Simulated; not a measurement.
# Ti2Eu3Zn2P4, PBE: a self-consistent calculation at fixed positions

Program: an electronic-structure code (development build), plane waves with its own PAW datasets. The cell is a known structure type with other elements put in, then strained and with its atoms displaced. It was generated, and needn't be a real material.

## Input

Lengths are in Å, energies in eV and positions fractional. Keys for the starting density, mixing and convergence are left out.

```yaml
crystal:
  lattice:
    - [4.105076, 0.122865, -0.06399]
    - [-1.946133, 3.442902, 0.050496]
    - [-0.234529, 0.078297, 14.941285]
  atoms:
    - { symbol: Ti, position: [0.31972, 0.673387, 0.135208] }
    - { symbol: Ti, position: [0.661839, 0.335823, 0.867068] }
    - { symbol: Eu, position: [0.995382, 0.992127, 0.999527] }
    - { symbol: Zn, position: [0.334044, 0.662425, 0.561116] }
    - { symbol: Zn, position: [0.667335, 0.334256, 0.443477] }
    - { symbol: Eu, position: [0.993576, 0.002913, 0.269531] }
    - { symbol: Eu, position: [0.992982, 0.002406, 0.725813] }
    - { symbol: P, position: [0.320098, 0.654003, 0.867412] }
    - { symbol: P, position: [0.684487, 0.344727, 0.135225] }
    - { symbol: P, position: [0.335817, 0.660859, 0.393828] }
    - { symbol: P, position: [0.667219, 0.335913, 0.606277] }
kpoints:
  mp_grid: { grid: [5, 5, 2], shift: [0.5, 0.5, 0.0] }
magnetization:
  spin_polarized: false
scf:
  occupations: { method: fermi_dirac }
  lower_state_search: "off"
hamiltonian:
  pseudopotentials: { kind: paw }
  xc: pbe
basis:
  ecutwfc: 420
```

## Result

- Free energy: -40947.2501 eV per cell, -3722.4773 eV per atom (its zero depends on the PAW datasets)
- Energy extrapolated to zero smearing: -40946.0954 eV per cell
- Valence electrons: 119
- k-points at the start of the run: 26
- Spin: not polarised

Electrons near each atom are the smooth valence density's integral over a sphere (radii in Å: Ti 1.40, Eu 1.40, Zn 1.40, P 1.39). The spheres may overlap, only waves up to 11 Å⁻¹ are summed, and the values aren't ionic charges.

| Atom | Electrons |
|---|---|
| Ti 1 | 11.29 |
| Ti 2 | 11.28 |
| Eu 3 | 14.91 |
| Zn 4 | 11.40 |
| Zn 5 | 11.39 |
| Eu 6 | 14.81 |
| Eu 7 | 14.81 |
| P 8 | 4.91 |
| P 9 | 4.91 |
| P 10 | 4.63 |
| P 11 | 4.68 |

Long-wave Fourier components of the smooth valence density, as its integral over the cell times exp(-iG·r), in electrons:

| h k l | d, Å | Re | Im |
|---|---|---|---|
| 0 0 1 | 14.935 | 4.49 | 0.14 |
| 0 0 2 | 7.468 | 1.06 | -1.19 |
| 0 0 3 | 4.978 | -3.95 | 1.47 |
| 0 0 4 | 3.734 | 6.13 | 1.88 |
| 1 0 0 | 3.634 | 11.7 | 0.91 |
| 1 0 -1 | 3.548 | 16.4 | 0.60 |
| 1 0 1 | 3.513 | 7.43 | -0.96 |
| 0 1 0 | 3.499 | 10.1 | 0.27 |
| 1 -1 0 | 3.447 | 10.2 | 0.52 |
| 0 1 1 | 3.416 | 15.8 | 0.43 |
| 0 1 -1 | 3.398 | 6.75 | 1.30 |
| 1 -1 -1 | 3.383 | 6.24 | -1.89 |
| 1 -1 1 | 3.335 | 14.1 | -0.07 |
| 1 0 -2 | 3.296 | 0.66 | 1.18 |

This state isn't known to be the ground state.
